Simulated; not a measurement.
# Pb4Mg4Ba2, r2SCAN: a self-consistent calculation at fixed positions

Program: an electronic-structure code (development build), plane waves with its own PAW datasets. The cell is a crystal's, with a point defect. It was generated, and needn't be a real material.

## Input

Lengths are in Å, energies in eV and positions fractional. Keys for the starting density, mixing and convergence are left out.

```yaml
crystal:
  lattice:
    - [5.039913, 0.08182, -0.019988]
    - [0.08182, 5.132798, -0.04555]
    - [-0.048411, -0.110322, 12.239162]
  atoms:
    - { symbol: Pb, position: [0.006275, 0.490716, 0.869544] }
    - { symbol: Mg, position: [0.461983, 0.019042, 0.133087] }
    - { symbol: Mg, position: [0.048849, 0.011698, 0.997455] }
    - { symbol: Mg, position: [0.483708, 0.489943, 0.986428] }
    - { symbol: Pb, position: [0.99855, 0.499117, 0.63286] }
    - { symbol: Mg, position: [0.497629, 0.999382, 0.358416] }
    - { symbol: Ba, position: [0.994305, 0.508969, 0.254612] }
    - { symbol: Ba, position: [0.517961, 0.995023, 0.740764] }
    - { symbol: Pb, position: [0.047929, 0.022805, 0.509557] }
    - { symbol: Pb, position: [0.55008, 0.507592, 0.490614] }
kpoints:
  mp_grid: { grid: [4, 4, 2], shift: [0.0, 0.5, 0.0] }
magnetization:
  spin_polarized: false
scf:
  occupations: { method: cold, width: 0.2624 }
  lower_state_search: "off"
hamiltonian:
  pseudopotentials: { kind: paw }
  xc: r2scan
basis:
  ecutwfc: 500
```

## Result

- Free energy: -67319.9576 eV per cell, -6731.9958 eV per atom (its zero depends on the PAW datasets)
- Energy extrapolated to zero smearing: -67319.9705 eV per cell
- Valence electrons: 116
- k-points at the start of the run: 16
- Spin: not polarised

Electrons near each atom are the smooth valence density's integral over a sphere (radii in Å: Pb 1.40, Mg 1.40, Ba 1.40). The spheres may overlap, only waves up to 11 Å⁻¹ are summed, and the values aren't ionic charges.

| Atom | Electrons |
|---|---|
| Pb 1 | 12.20 |
| Mg 2 | 8.92 |
| Mg 3 | 8.85 |
| Mg 4 | 8.83 |
| Pb 5 | 12.20 |
| Mg 6 | 8.91 |
| Ba 7 | 7.33 |
| Ba 8 | 7.33 |
| Pb 9 | 12.13 |
| Pb 10 | 12.12 |

Long-wave Fourier components of the smooth valence density, as its integral over the cell times exp(-iG·r), in electrons:

| h k l | d, Å | Re | Im |
|---|---|---|---|
| 0 0 1 | 12.237 | -7.59 | 5.94 |
| 0 0 2 | 6.119 | 21.9 | 1.22 |
| 0 1 0 | 5.130 | -4.98 | -3.36 |
| 1 0 0 | 5.038 | 4.79 | -4.88 |
| 0 1 -1 | 4.761 | 0.02 | 14.4 |
| 0 1 1 | 4.702 | 0.20 | -16.9 |
| 1 0 -1 | 4.671 | 1.10 | -21.9 |
| 1 0 1 | 4.646 | -1.51 | 11.6 |
| 0 0 3 | 4.079 | -1.22 | 6.10 |
| 0 1 -2 | 3.966 | -0.22 | 2.15 |
| 1 0 -2 | 3.904 | 2.32 | -1.19 |
| 0 1 2 | 3.897 | -1.37 | -6.66 |
| 1 0 2 | 3.875 | -1.17 | -5.94 |
| 1 1 0 | 3.654 | -11.2 | -9.57 |

This state isn't known to be the ground state.
